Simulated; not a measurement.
# RuBa2O6Ca, r2SCAN50: a self-consistent calculation at fixed positions

Program: an electronic-structure code (development build), plane waves with its own PAW datasets. The cell is a known structure type with other elements put in, then strained and with its atoms displaced. It was generated, and needn't be a real material.

## Input

Lengths are in Å, energies in eV and positions fractional. Keys for the starting density, mixing and convergence are left out.

```yaml
crystal:
  lattice:
    - [0.020862, 5.855726, 0.024234]
    - [5.88937, 0.020862, -0.031543]
    - [2.977518, 2.921083, -4.187622]
  atoms:
    - { symbol: Ru, position: [0.996223, 0.998536, 0.028733] }
    - { symbol: Ba, position: [0.770794, 0.222241, 0.512406] }
    - { symbol: Ba, position: [0.238861, 0.725715, 0.549825] }
    - { symbol: O, position: [0.210222, 0.225917, 0.045435] }
    - { symbol: O, position: [0.170031, 0.698128, 0.047038] }
    - { symbol: O, position: [0.751212, 0.769153, 0.010361] }
    - { symbol: O, position: [0.760002, 0.268798, 0.988698] }
    - { symbol: O, position: [0.207082, 0.177156, 0.546161] }
    - { symbol: O, position: [0.782036, 0.772435, 0.45713] }
    - { symbol: Ca, position: [0.516827, 0.543865, 0.003239] }
kpoints:
  mp_grid: { grid: [2, 2, 3], shift: [0, 0, 0] }
magnetization:
  spin_polarized: false
scf:
  occupations: { method: gaussian, width: 0.2902 }
hamiltonian:
  pseudopotentials: { kind: paw }
  xc: r2scan50
basis:
  ecutwfc: 500
```

## Result

The hybrid ran on the mesh above. Its free energy and density were then corrected to a 4×4×4 mesh, by adding the change that an r2SCAN run showed between the two meshes.

- Free energy: -23048.9321 eV per cell, -2304.8932 eV per atom (its zero depends on the PAW datasets)
- Valence electrons: 82
- k-points at the start of the run: 8
- Spin: not polarised

Electrons near each atom are the smooth valence density's integral over a sphere (radii in Å: Ru 1.40, Ba 1.40, O 0.95, Ca 1.40). The spheres may overlap, only waves up to 11 Å⁻¹ are summed, and the values aren't ionic charges.

| Atom | Electrons |
|---|---|
| Ru 1 | 15.63 |
| Ba 2 | 7.37 |
| Ba 3 | 7.34 |
| O 4 | 5.69 |
| O 5 | 5.72 |
| O 6 | 5.79 |
| O 7 | 5.67 |
| O 8 | 5.68 |
| O 9 | 5.79 |
| Ca 10 | 9.06 |

Long-wave Fourier components of the smooth valence density, as its integral over the cell times exp(-iG·r), in electrons:

| h k l | d, Å | Re | Im |
|---|---|---|---|
| 0 1 1 | 4.840 | 3.04 | 0.24 |
| 1 0 0 | 4.816 | 13.1 | 2.02 |
| 0 1 0 | 4.792 | 7.54 | 2.44 |
| 1 0 1 | 4.779 | 6.74 | -0.70 |
| 0 0 1 | 4.184 | 18.6 | -3.03 |
| 1 1 1 | 4.167 | 16.6 | 0.62 |
| 1 -1 0 | 4.137 | 18.3 | 2.01 |
| 1 -1 -1 | 2.962 | 12.2 | 4.35 |
| 1 1 2 | 2.955 | 11.4 | -5.68 |
| 1 1 0 | 2.950 | 11.9 | -1.10 |
| 0 2 1 | 2.945 | 10.8 | -0.59 |
| 2 0 1 | 2.928 | 12.6 | -6.92 |
| 1 -1 1 | 2.922 | 12.1 | -2.64 |
| 0 1 2 | 2.531 | 2.29 | -1.64 |

This state isn't known to be the ground state.
